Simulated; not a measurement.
# RuF2O, PBEsol: a self-consistent calculation at fixed positions

Program: an electronic-structure code (development build), plane waves with its own PAW datasets. The system is an isolated atom, molecule or cluster in a periodic box.

## Input

Lengths are in Å, energies in eV and positions fractional. Keys for the starting density, mixing and convergence are left out.

```yaml
crystal:
  lattice:
    - [13.390297, 0.0, 0.0]
    - [0.0, 13.390297, 0.0]
    - [0.0, 0.0, 13.390297]
  atoms:
    - { symbol: Ru, position: [0.5, 0.5, 0.5], spin: -1.32 }
    - { symbol: F, position: [0.634433109, 0.5, 0.555227381] }
    - { symbol: F, position: [0.432783446, 0.616422487, 0.555227381] }
    - { symbol: O, position: [0.432607402, 0.383272595, 0.555372025] }
kpoints:
  mp_grid: { grid: [1, 1, 1], shift: [0.0, 0.0, 0.0] }
magnetization:
  spin_polarized: true
scf:
  occupations: { method: fermi_dirac }
hamiltonian:
  pseudopotentials: { kind: paw }
  xc: pbesol
basis:
  ecutwfc: 420
```

## Result

- Free energy: -7970.8574 eV per cell, -1992.7143 eV per atom (its zero depends on the PAW datasets)
- Valence electrons: 36
- Spin: collinear
- Total spin moment of the cell: about -2.0 μB

Electrons near each atom are the smooth valence density's integral over a sphere (radii in Å: Ru 1.40, F 0.96, O 0.95). The spheres may overlap, only waves up to 11 Å⁻¹ are summed, and the values aren't ionic charges. The spin moments are the program's own, from other spheres that don't overlap.

| Atom | Electrons | Spin moment, μB |
|---|---|---|
| Ru 1 | 14.94 | -0.91 |
| F 2 | 6.59 | -0.06 |
| F 3 | 6.59 | -0.06 |
| O 4 | 5.31 | -0.50 |

Long-wave Fourier components of the smooth valence density, as its integral over the cell times exp(-iG·r), in electrons:

| h k l | d, Å | Re | Im |
|---|---|---|---|
| 0 0 1 | 13.390 | -34.0 | 6.97 |
| 0 1 0 | 13.390 | -31.9 | 0.64 |
| 1 0 0 | 13.390 | -31.7 | -0.12 |
| 0 1 1 | 9.468 | 29.9 | -6.33 |
| 0 1 -1 | 9.468 | 30.4 | 5.10 |
| 1 0 1 | 9.468 | 30.0 | -5.56 |
| 1 0 -1 | 9.468 | 30.0 | 5.76 |
| 1 1 0 | 9.468 | 28.2 | -1.86 |
| 1 -1 0 | 9.468 | 27.7 | -0.67 |
| 1 1 1 | 7.731 | -26.2 | 6.38 |
| 1 1 -1 | 7.731 | -27.5 | -2.90 |
| 1 -1 1 | 7.731 | -26.1 | 5.06 |
| 1 -1 -1 | 7.731 | -26.5 | -3.83 |
| 0 0 2 | 6.695 | 28.6 | -12.5 |

This state isn't known to be the ground state.
